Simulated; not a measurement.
# Al2Te6, a composed functional: a self-consistent calculation at fixed positions

Program: an electronic-structure code (development build), plane waves with its own PAW datasets. The cell is a known structure type with other elements put in, at an estimated volume. It was generated, and needn't be a real material.

## Input

Lengths are in Å, energies in eV and positions fractional. Keys for the starting density, mixing and convergence are left out.

```yaml
crystal:
  lattice:
    - [3.361643, 5.822534, 0.0]
    - [-3.361643, 5.822534, 0.0]
    - [0.0, -3.88169, 5.663796]
  atoms:
    - { symbol: Al, position: [0.0, 0.0, 0.0] }
    - { symbol: Te, position: [0.1752, 0.3241, 0.249] }
    - { symbol: Te, position: [0.7497, 0.1752, 0.249] }
    - { symbol: Te, position: [0.3241, 0.7497, 0.249] }
    - { symbol: Te, position: [0.8248, 0.6759, 0.751] }
    - { symbol: Te, position: [0.2503, 0.8248, 0.751] }
    - { symbol: Te, position: [0.6759, 0.2503, 0.751] }
    - { symbol: Al, position: [0.5, 0.5, 0.5] }
kpoints:
  mp_grid: { grid: [2, 2, 2], shift: [0, 0, 0] }
magnetization:
  spin_polarized: false
scf:
  occupations: { method: gaussian, width: 0.2337 }
hamiltonian:
  pseudopotentials: { kind: paw }
  xc:
    exchange: pbe
    correlation: pbe
    exx: [{ coeff: 0.159, omega: 0.956 }, { coeff: 0.061 }]
basis:
  ecutwfc: 420
```

## Result

The hybrid ran on the mesh above. Its free energy and density were then corrected to a 3×3×3 mesh, by adding the change that a PBE run showed between the two meshes.

- Free energy: -42964.3577 eV per cell, -5370.5447 eV per atom (its zero depends on the PAW datasets)
- Valence electrons: 102
- k-points at the start of the run: 4
- Spin: not polarised

Electrons near each atom are the smooth valence density's integral over a sphere (radii in Å: Al 1.40, Te 1.40). The spheres may overlap, only waves up to 11 Å⁻¹ are summed, and the values aren't ionic charges.

| Atom | Electrons |
|---|---|
| Al 1 | 3.07 |
| Te 2 | 14.21 |
| Te 3 | 14.21 |
| Te 4 | 14.21 |
| Te 5 | 14.21 |
| Te 6 | 14.21 |
| Te 7 | 14.21 |
| Al 8 | 3.03 |

Long-wave Fourier components of the smooth valence density, as its integral over the cell times exp(-iG·r), in electrons:

| h k l | d, Å | Re | Im |
|---|---|---|---|
| 0 0 1 | 5.664 | 0.51 | 0.00 |
| 1 1 -1 | 5.508 | 0.06 | 0.00 |
| 0 1 0 | 5.508 | 0.06 | 0.00 |
| 1 0 0 | 5.508 | 0.06 | 0.00 |
| 0 1 -1 | 4.803 | 23.0 | 0.00 |
| 1 0 -1 | 4.803 | 23.0 | 0.00 |
| 1 1 0 | 4.803 | 23.0 | 0.00 |
| 1 1 -2 | 3.432 | -14.6 | 0.00 |
| 1 0 1 | 3.432 | -14.6 | 0.00 |
| 0 1 1 | 3.432 | -14.6 | 0.00 |
| 2 1 -1 | 3.362 | -22.9 | 0.00 |
| 1 2 -1 | 3.362 | -22.9 | 0.00 |
| 1 -1 0 | 3.362 | -22.9 | 0.00 |
| 0 1 -2 | 2.935 | 0.15 | 0.00 |

This state isn't known to be the ground state.
